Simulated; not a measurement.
# Ti2O8Cl2Mn2, LDA: a self-consistent calculation at fixed positions

Program: an electronic-structure code (development build), plane waves with its own PAW datasets. The cell is a known structure type with other elements put in, at an estimated volume. It was generated, and needn't be a real material.

## Input

Lengths are in Å, energies in eV and positions fractional. Keys for the starting density, mixing and convergence are left out.

```yaml
crystal:
  lattice:
    - [6.6342306, 0.0, 0.0]
    - [0.0, 6.6342306, 0.0]
    - [0.0, 0.0, 5.05012952]
  atoms:
    - { symbol: Ti, position: [0.75, 0.25, 0.0] }
    - { symbol: Ti, position: [0.25, 0.75, 0.0] }
    - { symbol: O, position: [0.25, 0.9608, 0.2067] }
    - { symbol: O, position: [0.5392, 0.25, 0.2067] }
    - { symbol: O, position: [0.25, 0.5392, 0.2067] }
    - { symbol: O, position: [0.9608, 0.25, 0.2067] }
    - { symbol: O, position: [0.75, 0.0392, 0.7933] }
    - { symbol: O, position: [0.0392, 0.75, 0.7933] }
    - { symbol: O, position: [0.75, 0.4608, 0.7933] }
    - { symbol: O, position: [0.4608, 0.75, 0.7933] }
    - { symbol: Cl, position: [0.25, 0.25, 0.7091] }
    - { symbol: Cl, position: [0.75, 0.75, 0.2909] }
    - { symbol: Mn, position: [0.25, 0.25, 0.2704] }
    - { symbol: Mn, position: [0.75, 0.75, 0.7296] }
kpoints:
  mp_grid: { grid: [3, 3, 4], shift: [0.0, 0.0, 0.0] }
magnetization:
  spin_polarized: false
scf:
  occupations: { method: fermi_dirac }
  lower_state_search: "off"
hamiltonian:
  pseudopotentials: { kind: paw }
  xc: lda
basis:
  ecutwfc: 420
```

## Result

- Free energy: -19113.4968 eV per cell, -1365.2498 eV per atom (its zero depends on the PAW datasets)
- Energy extrapolated to zero smearing: -19113.2337 eV per cell
- Valence electrons: 116
- k-points at the start of the run: 9
- Spin: not polarised

Electrons near each atom are the smooth valence density's integral over a sphere (radii in Å: Ti 1.40, O 0.95, Cl 1.28, Mn 1.40). The spheres may overlap, only waves up to 11 Å⁻¹ are summed, and the values aren't ionic charges.

| Atom | Electrons |
|---|---|
| Ti 1 | 13.27 |
| Ti 2 | 13.27 |
| O 3 | 5.61 |
| O 4 | 5.61 |
| O 5 | 5.61 |
| O 6 | 5.61 |
| O 7 | 5.61 |
| O 8 | 5.61 |
| O 9 | 5.61 |
| O 10 | 5.61 |
| Cl 11 | 6.09 |
| Cl 12 | 6.09 |
| Mn 13 | 14.97 |
| Mn 14 | 14.97 |

Long-wave Fourier components of the smooth valence density, as its integral over the cell times exp(-iG·r), in electrons:

| h k l | d, Å | Re | Im |
|---|---|---|---|
| 0 0 1 | 5.050 | 24.7 | 0.00 |
| 1 1 0 | 4.691 | -6.04 | 0.00 |
| 1 -1 0 | 4.691 | 6.04 | 0.00 |
| 0 1 1 | 4.018 | -29.0 | 0.00 |
| 0 1 -1 | 4.018 | 29.0 | 0.00 |
| 1 0 1 | 4.018 | -29.0 | 0.00 |
| 1 0 -1 | 4.018 | 29.0 | 0.00 |
| 1 1 1 | 3.437 | 23.3 | 0.00 |
| 1 1 -1 | 3.437 | 23.3 | 0.00 |
| 1 -1 1 | 3.437 | -23.3 | 0.00 |
| 1 -1 -1 | 3.437 | -23.3 | 0.00 |
| 0 2 0 | 3.317 | -46.7 | 0.00 |
| 2 0 0 | 3.317 | -46.7 | 0.00 |
| 0 2 1 | 2.772 | -9.94 | 0.00 |

This state isn't known to be the ground state.
